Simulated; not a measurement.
# Si8Ca4, r2SCAN: a self-consistent calculation at fixed positions

Program: an electronic-structure code (development build), plane waves with its own PAW datasets. The cell is a known structure type with other elements put in, then strained and with its atoms displaced. It was generated, and needn't be a real material.

## Input

Lengths are in Å, energies in eV and positions fractional. Keys for the starting density, mixing and convergence are left out.

```yaml
crystal:
  lattice:
    - [6.541845, -0.272664, -0.191239]
    - [-3.507057, 5.951216, 0.195776]
    - [-0.311785, 0.188551, 10.941401]
  atoms:
    - { symbol: Si, position: [0.125129, 0.321725, 0.266959] }
    - { symbol: Si, position: [0.801013, 0.156901, 0.749401] }
    - { symbol: Si, position: [0.666259, 0.853509, 0.247165] }
    - { symbol: Si, position: [0.769878, 0.66203, 0.731237] }
    - { symbol: Si, position: [0.140185, 0.803818, 0.271828] }
    - { symbol: Si, position: [0.266846, 0.122163, 0.74765] }
    - { symbol: Ca, position: [0.363609, 0.698866, 0.067462] }
    - { symbol: Ca, position: [0.604729, 0.2918, 0.572619] }
    - { symbol: Ca, position: [0.315642, 0.6369, 0.412292] }
    - { symbol: Ca, position: [0.654519, 0.304905, 0.921179] }
    - { symbol: Si, position: [0.971161, 0.964673, 0.006612] }
    - { symbol: Si, position: [0.994302, 0.979772, 0.473063] }
kpoints:
  mp_grid: { grid: [4, 3, 2], shift: [0.0, 0.0, 0.5] }
magnetization:
  spin_polarized: false
scf:
  occupations: { method: cold, width: 0.0818 }
  lower_state_search: "off"
hamiltonian:
  pseudopotentials: { kind: paw }
  xc: r2scan
basis:
  ecutwfc: 500
```

## Result

- Free energy: -12386.5710 eV per cell, -1032.2143 eV per atom (its zero depends on the PAW datasets)
- Energy extrapolated to zero smearing: -12386.5715 eV per cell
- Valence electrons: 72
- k-points at the start of the run: 12
- Spin: not polarised

Electrons near each atom are the smooth valence density's integral over a sphere (radii in Å: Si 1.40, Ca 1.40). The spheres may overlap, only waves up to 11 Å⁻¹ are summed, and the values aren't ionic charges.

| Atom | Electrons |
|---|---|
| Si 1 | 2.93 |
| Si 2 | 2.91 |
| Si 3 | 2.99 |
| Si 4 | 2.79 |
| Si 5 | 2.91 |
| Si 6 | 2.86 |
| Ca 7 | 8.45 |
| Ca 8 | 8.50 |
| Ca 9 | 8.72 |
| Ca 10 | 8.47 |
| Si 11 | 2.61 |
| Si 12 | 2.67 |

Long-wave Fourier components of the smooth valence density, as the integral over the cell of the density times exp(-iG·r), in electrons:

| h k l | d, Å | Re | Im |
|---|---|---|---|
| 0 0 1 | 10.924 | -0.92 | -0.90 |
| 1 -1 0 | 5.888 | -7.06 | 1.05 |
| 0 1 0 | 5.798 | -3.50 | -0.14 |
| 1 0 0 | 5.495 | -10.5 | -0.36 |
| 0 0 2 | 5.462 | 6.32 | 2.68 |
| 1 -1 -1 | 5.332 | -19.3 | 0.56 |
| 0 1 1 | 5.188 | 19.0 | 3.64 |
| 0 1 -1 | 5.057 | -15.1 | 0.23 |
| 1 -1 1 | 5.046 | 14.7 | 2.25 |
| 1 0 -1 | 4.974 | 14.3 | 5.53 |
| 1 0 1 | 4.847 | -15.7 | -0.07 |
| 1 -1 -2 | 4.143 | -3.50 | 0.19 |
| 0 1 2 | 4.038 | -3.61 | -2.83 |
| 1 0 -2 | 3.938 | -9.16 | -3.82 |

This state isn't known to be the ground state.
